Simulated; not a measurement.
# Sn2Hg2K4Se8V2Rb2Cl6, a composed functional: a self-consistent calculation at fixed positions

Program: an electronic-structure code (development build), plane waves with its own PAW datasets. The cell is a stack of two films. It was generated, and needn't be a real material.

## Input

Lengths are in Å, energies in eV and positions fractional. Keys for the starting density, mixing and convergence are left out.

```yaml
crystal:
  lattice:
    - [6.673964, 0.090019, -0.041651]
    - [-0.105288, -7.635921, -0.085559]
    - [-0.09646, 0.169413, 15.318747]
  atoms:
    - { symbol: Sn, position: [0.592745, 0.251819, 0.253312] }
    - { symbol: Sn, position: [0.088367, 0.757453, 0.551626] }
    - { symbol: Hg, position: [0.083526, 0.252871, 0.252366] }
    - { symbol: Hg, position: [0.601879, 0.757909, 0.554259] }
    - { symbol: K, position: [0.60051, 0.754412, 0.249487] }
    - { symbol: K, position: [0.103553, 0.249856, 0.55735] }
    - { symbol: K, position: [0.082707, 0.747013, 0.247404] }
    - { symbol: K, position: [0.595232, 0.248752, 0.550284] }
    - { symbol: Se, position: [0.833337, 0.429581, 0.143998] }
    - { symbol: Se, position: [0.325827, 0.926853, 0.453481] }
    - { symbol: Se, position: [0.851512, 0.936605, 0.052567] }
    - { symbol: Se, position: [0.359242, 0.432644, 0.358197] }
    - { symbol: Se, position: [0.331265, 0.587333, 0.051717] }
    - { symbol: Se, position: [0.834888, 0.076195, 0.359467] }
    - { symbol: Se, position: [0.354514, 0.08743, 0.147558] }
    - { symbol: Se, position: [0.856624, 0.590195, 0.44378] }
    - { symbol: V, position: [0.119729, 0.995572, 0.812466] }
    - { symbol: V, position: [0.621833, 0.991304, 0.818173] }
    - { symbol: Rb, position: [0.875897, 0.489565, 0.933183] }
    - { symbol: Rb, position: [0.380738, 0.483274, 0.693023] }
    - { symbol: Cl, position: [0.38132, 0.235726, 0.872313] }
    - { symbol: Cl, position: [0.883675, 0.228659, 0.755597] }
    - { symbol: Cl, position: [0.377781, 0.991571, 0.696864] }
    - { symbol: Cl, position: [0.883384, 0.739802, 0.752819] }
    - { symbol: Cl, position: [0.382021, 0.731507, 0.870849] }
    - { symbol: Cl, position: [0.878283, 0.978301, 0.936938] }
kpoints:
  mp_grid: { grid: [3, 3, 2], shift: [0.5, 0.0, 0.0] }
magnetization:
  spin_polarized: false
scf:
  occupations: { method: fermi_dirac }
  lower_state_search: "off"
hamiltonian:
  pseudopotentials: { kind: paw }
  xc:
    exchange: { pbe: { weight: 1.0, kappa: 1.008, mu: 0.1484 } }
    correlation: lyp
basis:
  ecutwfc: 420
```

## Result

- Free energy: -107476.5758 eV per cell, -4133.7145 eV per atom (its zero depends on the PAW datasets)
- Energy extrapolated to zero smearing: -107476.1686 eV per cell
- Valence electrons: 318
- k-points at the start of the run: 10
- Spin: not polarised

Electrons near each atom are the smooth valence density's integral over a sphere (radii in Å: Sn 1.40, Hg 1.40, K 1.40, Se 1.40, V 1.40, Rb 1.40, Cl 1.28). The spheres may overlap, only waves up to 11 Å⁻¹ are summed, and the values aren't ionic charges.

| Atom | Electrons |
|---|---|
| Sn 1 | 12.23 |
| Sn 2 | 12.27 |
| Hg 3 | 18.57 |
| Hg 4 | 18.58 |
| K 5 | 7.83 |
| K 6 | 7.83 |
| K 7 | 7.82 |
| K 8 | 7.83 |
| Se 9 | 14.92 |
| Se 10 | 15.01 |
| Se 11 | 15.62 |
| Se 12 | 14.95 |
| Se 13 | 14.68 |
| Se 14 | 14.95 |
| Se 15 | 14.92 |
| Se 16 | 14.98 |
| V 17 | 11.78 |
| V 18 | 11.77 |
| Rb 19 | 7.44 |
| Rb 20 | 7.45 |
| Cl 21 | 6.16 |
| Cl 22 | 6.20 |
| Cl 23 | 6.25 |
| Cl 24 | 6.17 |
| Cl 25 | 6.14 |
| Cl 26 | 6.83 |

Long-wave Fourier components of the smooth valence density, as its integral over the cell times exp(-iG·r), in electrons:

| h k l | d, Å | Re | Im |
|---|---|---|---|
| 0 0 1 | 15.315 | -20.0 | -36.2 |
| 0 0 2 | 7.657 | -6.69 | 3.76 |
| 0 1 0 | 7.632 | 22.9 | 2.19 |
| 0 1 -1 | 6.893 | 39.1 | -36.1 |
| 0 1 1 | 6.771 | -26.4 | 7.39 |
| 1 0 0 | 6.672 | 1.90 | 2.08 |
| 1 0 -1 | 6.146 | 7.91 | 11.5 |
| 1 0 1 | 6.088 | 10.6 | -5.43 |
| 0 1 -2 | 5.468 | -19.8 | 38.2 |
| 0 1 2 | 5.346 | -4.03 | 65.8 |
| 0 0 3 | 5.105 | -37.7 | 1.80 |
| 1 -1 0 | 5.093 | 6.76 | 5.81 |
| 1 0 -2 | 5.063 | 2.05 | 0.12 |
| 1 0 2 | 4.998 | -4.75 | 14.0 |

This state isn't known to be the ground state.
